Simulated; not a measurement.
# V4Ni4Si4, PBE: a self-consistent calculation at fixed positions

Program: an electronic-structure code (development build), plane waves with its own PAW datasets. The cell is a known structure type with other elements put in, then strained and with its atoms displaced. It was generated, and needn't be a real material.

## Input

Lengths are in Å, energies in eV and positions fractional. Keys for the starting density, mixing and convergence are left out.

```yaml
crystal:
  lattice:
    - [6.001967, -0.067126, 0.078508]
    - [-0.040549, 3.59118, 0.148957]
    - [0.090407, 0.283964, 6.719986]
  atoms:
    - { symbol: V, position: [0.020347, 0.303908, 0.84069] }
    - { symbol: V, position: [0.475869, 0.660668, 0.341413] }
    - { symbol: V, position: [0.534605, 0.24936, 0.69104] }
    - { symbol: V, position: [0.978958, 0.746276, 0.171649] }
    - { symbol: Ni, position: [0.121585, 0.22368, 0.4329] }
    - { symbol: Ni, position: [0.355354, 0.72459, 0.965956] }
    - { symbol: Ni, position: [0.617608, 0.230144, 0.055662] }
    - { symbol: Ni, position: [0.867151, 0.736106, 0.544589] }
    - { symbol: Si, position: [0.283034, 0.298917, 0.143828] }
    - { symbol: Si, position: [0.231038, 0.791124, 0.618633] }
    - { symbol: Si, position: [0.751792, 0.319323, 0.385614] }
    - { symbol: Si, position: [0.729834, 0.777194, 0.849023] }
kpoints:
  mp_grid: { grid: [3, 5, 3], shift: [0.5, 0.0, 0.5] }
magnetization:
  spin_polarized: false
scf:
  occupations: { method: fermi_dirac }
  lower_state_search: "off"
hamiltonian:
  pseudopotentials: { kind: paw }
  xc: pbe
basis:
  ecutwfc: 420
```

## Result

- Free energy: -37554.2755 eV per cell, -3129.5230 eV per atom (its zero depends on the PAW datasets)
- Energy extrapolated to zero smearing: -37554.1077 eV per cell
- Valence electrons: 140
- k-points at the start of the run: 23
- Spin: not polarised

Electrons near each atom are the smooth valence density's integral over a sphere (radii in Å: V 1.40, Ni 1.38, Si 1.40). The spheres may overlap, only waves up to 11 Å⁻¹ are summed, and the values aren't ionic charges.

| Atom | Electrons |
|---|---|
| V 1 | 12.30 |
| V 2 | 12.71 |
| V 3 | 12.52 |
| V 4 | 12.35 |
| Ni 5 | 18.51 |
| Ni 6 | 18.47 |
| Ni 7 | 18.32 |
| Ni 8 | 18.56 |
| Si 9 | 4.99 |
| Si 10 | 4.15 |
| Si 11 | 4.54 |
| Si 12 | 4.14 |

Long-wave Fourier components of the smooth valence density, as its integral over the cell times exp(-iG·r), in electrons:

| h k l | d, Å | Re | Im |
|---|---|---|---|
| 0 0 1 | 6.700 | 1.09 | -3.70 |
| 1 0 0 | 5.999 | 0.24 | -0.25 |
| 1 0 1 | 4.533 | -24.9 | -4.36 |
| 1 0 -1 | 4.409 | -18.6 | -2.90 |
| 0 1 0 | 3.581 | -8.36 | -0.70 |
| 0 0 2 | 3.350 | 26.2 | 2.59 |
| 0 1 1 | 3.275 | 7.54 | -1.04 |
| 1 -1 0 | 3.108 | 1.42 | -1.87 |
| 0 1 -1 | 3.053 | -8.43 | -1.94 |
| 1 1 0 | 3.043 | 3.57 | 4.22 |
| 2 0 0 | 2.999 | 24.5 | -1.47 |
| 1 0 2 | 2.961 | 23.1 | 2.55 |
| 1 0 -2 | 2.891 | -22.2 | -5.52 |
| 1 -1 -1 | 2.885 | -36.7 | 10.8 |

This state isn't known to be the ground state.
